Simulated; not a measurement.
# LuSi2Ru2, PBE: a self-consistent calculation at fixed positions

Program: an electronic-structure code (development build), plane waves with its own PAW datasets. The cell is strained, with displaced atoms. It was generated, and needn't be a real material.

## Input

Lengths are in Å, energies in eV and positions fractional. Keys for the starting density, mixing and convergence are left out.

```yaml
crystal:
  lattice:
    - [-0.019827, 4.156405, 0.024532]
    - [4.156811, -0.019827, -0.00991]
    - [2.079775, 2.04036, -4.729221]
  atoms:
    - { symbol: Lu, position: [0.99888, 0.000672, 0.001589] }
    - { symbol: Si, position: [0.384389, 0.38445, 0.241749] }
    - { symbol: Si, position: [0.632344, 0.627891, 0.756564] }
    - { symbol: Ru, position: [0.748799, 0.25346, 0.490714] }
    - { symbol: Ru, position: [0.241066, 0.749639, 0.503862] }
kpoints:
  mp_grid: { grid: [5, 5, 4], shift: [0.5, 0.5, 0.0] }
magnetization:
  spin_polarized: false
scf:
  occupations: { method: fermi_dirac, width: 0.0157 }
  lower_state_search: "off"
hamiltonian:
  pseudopotentials: { kind: paw }
  xc: pbe
basis:
  ecutwfc: 420
```

## Result

- Free energy: -27765.5191 eV per cell, -5553.1038 eV per atom (its zero depends on the PAW datasets)
- Energy extrapolated to zero smearing: -27765.5176 eV per cell
- Valence electrons: 65
- k-points at the start of the run: 51
- Spin: not polarised

Electrons near each atom are the smooth valence density's integral over a sphere (radii in Å: Lu 1.40, Si 1.40, Ru 1.40). The spheres may overlap, only waves up to 11 Å⁻¹ are summed, and the values aren't ionic charges.

| Atom | Electrons |
|---|---|
| Lu 1 | 22.81 |
| Si 2 | 4.03 |
| Si 3 | 4.00 |
| Ru 4 | 15.43 |
| Ru 5 | 15.43 |

Long-wave Fourier components of the smooth valence density, as its integral over the cell times exp(-iG·r), in electrons:

| h k l | d, Å | Re | Im |
|---|---|---|---|
| 0 0 1 | 4.736 | -4.75 | -0.65 |
| 1 0 0 | 3.822 | 17.3 | 0.29 |
| 0 1 1 | 3.813 | 16.0 | -0.19 |
| 0 1 0 | 3.800 | 16.4 | 0.02 |
| 1 0 1 | 3.789 | 17.0 | 0.09 |
| 1 -1 0 | 2.953 | 0.02 | -0.65 |
| 1 1 1 | 2.925 | 0.03 | -1.07 |
| 1 0 -1 | 2.529 | 15.0 | 0.19 |
| 0 1 2 | 2.520 | 17.2 | -0.36 |
| 1 -1 -1 | 2.519 | 31.4 | 0.73 |
| 0 1 -1 | 2.509 | 16.8 | 0.03 |
| 1 0 2 | 2.500 | 15.0 | -0.29 |
| 1 1 0 | 2.494 | 31.0 | 0.41 |
| 1 -1 1 | 2.493 | 31.0 | 0.96 |

This state isn't known to be the ground state.
